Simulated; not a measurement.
# Fe2As2, PBE +U: a self-consistent calculation at fixed positions

Program: an electronic-structure code (development build), plane waves with its own PAW datasets. The cell is a known structure type with other elements put in, at an estimated volume. It was generated, and needn't be a real material.

## Input

Lengths are in Å, energies in eV and positions fractional. Keys for the starting density, mixing and convergence are left out.

```yaml
crystal:
  lattice:
    - [5.17814171, 2.58907086, 2.58907086]
    - [2.58907086, 5.17814171, 2.58907086]
    - [2.58907086, 2.58907086, 5.17814171]
  symmetry: { detect: false, time_reversal: true }
  atoms:
    - { symbol: Fe, position: [0.0, 0.0, 0.0], spin: 5.0 }
    - { symbol: Fe, position: [0.5, 0.5, 0.5], spin: 5.0 }
    - { symbol: As, position: [0.25, 0.25, 0.25] }
    - { symbol: As, position: [0.75, 0.75, 0.75] }
kpoints:
  mp_grid: { grid: [6, 6, 6], shift: [0.0, 0.0, 0.0] }
magnetization:
  spin_polarized: true
scf:
  occupations: { method: fermi_dirac }
hamiltonian:
  pseudopotentials: { kind: paw }
  xc: pbe
  hubbard:
    projectors: all-electron-ortho-atomic
    sites: [{ species: Fe, l: d, u_eff: 6.46 }]
basis:
  ecutwfc: 420
```

## Result

- Free energy: -18667.2013 eV per cell, -4666.8003 eV per atom (its zero depends on the PAW datasets)
- Energy extrapolated to zero smearing: -18667.1782 eV per cell
- Valence electrons: 62
- k-points at the start of the run: 112
- Spin: collinear
- Total spin moment of the cell: about 6.3 μB

Electrons near each atom are the smooth valence density's integral over a sphere (radii in Å: Fe 1.40, As 1.40). The spheres may overlap, only waves up to 11 Å⁻¹ are summed, and the values aren't ionic charges. The spin moments are the program's own, from other spheres that don't overlap.

| Atom | Electrons | Spin moment, μB |
|---|---|---|
| Fe 1 | 15.28 | 3.38 |
| Fe 2 | 15.28 | 3.38 |
| As 3 | 14.19 | -0.24 |
| As 4 | 14.19 | -0.24 |

Long-wave Fourier components of the smooth valence density, as its integral over the cell times exp(-iG·r), in electrons:

| h k l | d, Å | Re | Im |
|---|---|---|---|
| 1 0 0 | 3.123 | 0.06 | 0.00 |
| 0 1 0 | 3.123 | -0.06 | 0.00 |
| 2 2 2 | 2.990 | 2.52 | 0.00 |
| 0 1 1 | 2.990 | 2.51 | 0.00 |
| 1 0 1 | 2.990 | 2.51 | 0.00 |
| 1 1 0 | 2.990 | 2.50 | 0.00 |
| 1 1 2 | 2.589 | 38.6 | 0.00 |
| 1 2 1 | 2.589 | 38.7 | 0.00 |
| 2 1 1 | 2.589 | 38.7 | 0.00 |
| 1 2 2 | 2.376 | -0.03 | 0.00 |
| 2 1 2 | 2.376 | 0.03 | 0.00 |
| 2 3 2 | 1.993 | -0.21 | 0.00 |
| 3 2 2 | 1.993 | 0.21 | 0.00 |
| 3 3 2 | 1.831 | 28.4 | 0.00 |

This state isn't known to be the ground state.
